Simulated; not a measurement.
# AlTl3, a composed functional: a self-consistent calculation at fixed positions

Program: an electronic-structure code (development build), plane waves with its own PAW datasets. The cell is a known structure type with other elements put in, at an estimated volume. It was generated, and needn't be a real material.

## Input

Lengths are in Å, energies in eV and positions fractional. Keys for the starting density, mixing and convergence are left out.

```yaml
crystal:
  lattice:
    - [5.085892, 0.0, 0.0]
    - [0.0, 5.085892, 0.0]
    - [0.0, 0.0, 5.085892]
  atoms:
    - { symbol: Al, position: [0.0, 0.0, 0.0] }
    - { symbol: Tl, position: [0.0, 0.5, 0.5] }
    - { symbol: Tl, position: [0.5, 0.0, 0.5] }
    - { symbol: Tl, position: [0.5, 0.5, 0.0] }
kpoints:
  mp_grid: { grid: [2, 2, 2], shift: [0, 0, 0] }
magnetization:
  spin_polarized: false
scf:
  occupations: { method: gaussian, width: 0.0515 }
hamiltonian:
  pseudopotentials: { kind: paw }
  xc: { exchange: pbesol, correlation: pbesol, exx: { coeff: 0.44 } }
basis:
  ecutwfc: 420
```

## Result

The hybrid ran on the mesh above. Its free energy and density were then corrected to a 4×4×4 mesh, by adding the change that a PBEsol run showed between the two meshes.

- Free energy: -34637.4813 eV per cell, -8659.3703 eV per atom (its zero depends on the PAW datasets)
- Valence electrons: 42
- k-points at the start of the run: 4
- Spin: not polarised

Electrons near each atom are the smooth valence density's integral over a sphere (radii in Å: Al 1.40, Tl 1.40). The spheres may overlap, only waves up to 11 Å⁻¹ are summed, and the values aren't ionic charges.

| Atom | Electrons |
|---|---|
| Al 1 | 1.51 |
| Tl 2 | 11.18 |
| Tl 3 | 11.18 |
| Tl 4 | 11.18 |

Long-wave Fourier components of the smooth valence density, as its integral over the cell times exp(-iG·r), in electrons:

| h k l | d, Å | Re | Im |
|---|---|---|---|
| 0 0 1 | 5.086 | -8.61 | 0.00 |
| 0 1 0 | 5.086 | -8.61 | 0.00 |
| 1 0 0 | 5.086 | -8.61 | 0.00 |
| 0 1 1 | 3.596 | -7.40 | 0.00 |
| 0 1 -1 | 3.596 | -7.40 | 0.00 |
| 1 0 1 | 3.596 | -7.40 | 0.00 |
| 1 0 -1 | 3.596 | -7.40 | 0.00 |
| 1 1 0 | 3.596 | -7.40 | 0.00 |
| 1 -1 0 | 3.596 | -7.40 | 0.00 |
| 1 1 1 | 2.936 | 20.5 | 0.00 |
| 1 1 -1 | 2.936 | 20.5 | 0.00 |
| 1 -1 1 | 2.936 | 20.5 | 0.00 |
| 1 -1 -1 | 2.936 | 20.5 | 0.00 |
| 0 0 2 | 2.543 | 17.1 | 0.00 |

This state isn't known to be the ground state.
